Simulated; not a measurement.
# Pb2Tb2Mg4, r2SCAN: a self-consistent calculation at fixed positions

Program: an electronic-structure code (development build), plane waves with its own PAW datasets. The cell is a known structure type with other elements put in, at an estimated volume. It was generated, and needn't be a real material.

## Input

Lengths are in Å, energies in eV and positions fractional. Keys for the starting density, mixing and convergence are left out.

```yaml
crystal:
  lattice:
    - [4.55367346, 0.0, 0.0]
    - [2.27683673, -5.55014675, 0.0]
    - [0.0, 0.0, -9.00693541]
  atoms:
    - { symbol: Pb, position: [0.44029, 0.11942, 0.75] }
    - { symbol: Pb, position: [0.55971, 0.88058, 0.25] }
    - { symbol: Tb, position: [0.72661, 0.54678, 0.75] }
    - { symbol: Tb, position: [0.27339, 0.45322, 0.25] }
    - { symbol: Mg, position: [0.1543, 0.6914, 0.9448] }
    - { symbol: Mg, position: [0.8457, 0.3086, 0.4448] }
    - { symbol: Mg, position: [0.8457, 0.3086, 0.0552] }
    - { symbol: Mg, position: [0.1543, 0.6914, 0.5552] }
kpoints:
  mp_grid: { grid: [4, 3, 2], shift: [0.0, 0.5, 0.0] }
magnetization:
  spin_polarized: false
scf:
  occupations: { method: fermi_dirac }
  lower_state_search: standard
hamiltonian:
  pseudopotentials: { kind: paw }
  xc: r2scan
basis:
  ecutwfc: 500
```

## Result

- Free energy: -51447.6007 eV per cell, -6430.9501 eV per atom (its zero depends on the PAW datasets)
- Energy extrapolated to zero smearing: -51447.3864 eV per cell
- Valence electrons: 106
- k-points at the start of the run: 14
- Spin: not polarised

Electrons near each atom are the smooth valence density's integral over a sphere (radii in Å: Pb 1.40, Tb 1.40, Mg 1.40). The spheres may overlap, only waves up to 11 Å⁻¹ are summed, and the values aren't ionic charges.

| Atom | Electrons |
|---|---|
| Pb 1 | 12.02 |
| Pb 2 | 12.02 |
| Tb 3 | 16.91 |
| Tb 4 | 16.91 |
| Mg 5 | 8.89 |
| Mg 6 | 8.89 |
| Mg 7 | 8.89 |
| Mg 8 | 8.89 |

Long-wave Fourier components of the smooth valence density, as its integral over the cell times exp(-iG·r), in electrons:

| h k l | d, Å | Re | Im |
|---|---|---|---|
| 0 1 0 | 5.550 | -26.5 | 0.00 |
| 0 1 1 | 4.725 | -4.88 | 0.00 |
| 0 1 -1 | 4.725 | 4.88 | 0.00 |
| 0 0 2 | 4.503 | -24.8 | 0.00 |
| 1 0 0 | 4.213 | -4.47 | 0.00 |
| 1 1 0 | 4.213 | -4.48 | 0.00 |
| 1 0 1 | 3.816 | -11.1 | 0.00 |
| 1 0 -1 | 3.816 | 11.1 | 0.00 |
| 1 1 1 | 3.816 | 11.2 | 0.00 |
| 1 1 -1 | 3.816 | -11.2 | 0.00 |
| 0 1 2 | 3.497 | 3.44 | 0.00 |
| 0 1 -2 | 3.497 | 3.44 | 0.00 |
| 1 0 2 | 3.077 | 30.0 | 0.00 |
| 1 0 -2 | 3.077 | 30.0 | 0.00 |

This state isn't known to be the ground state.
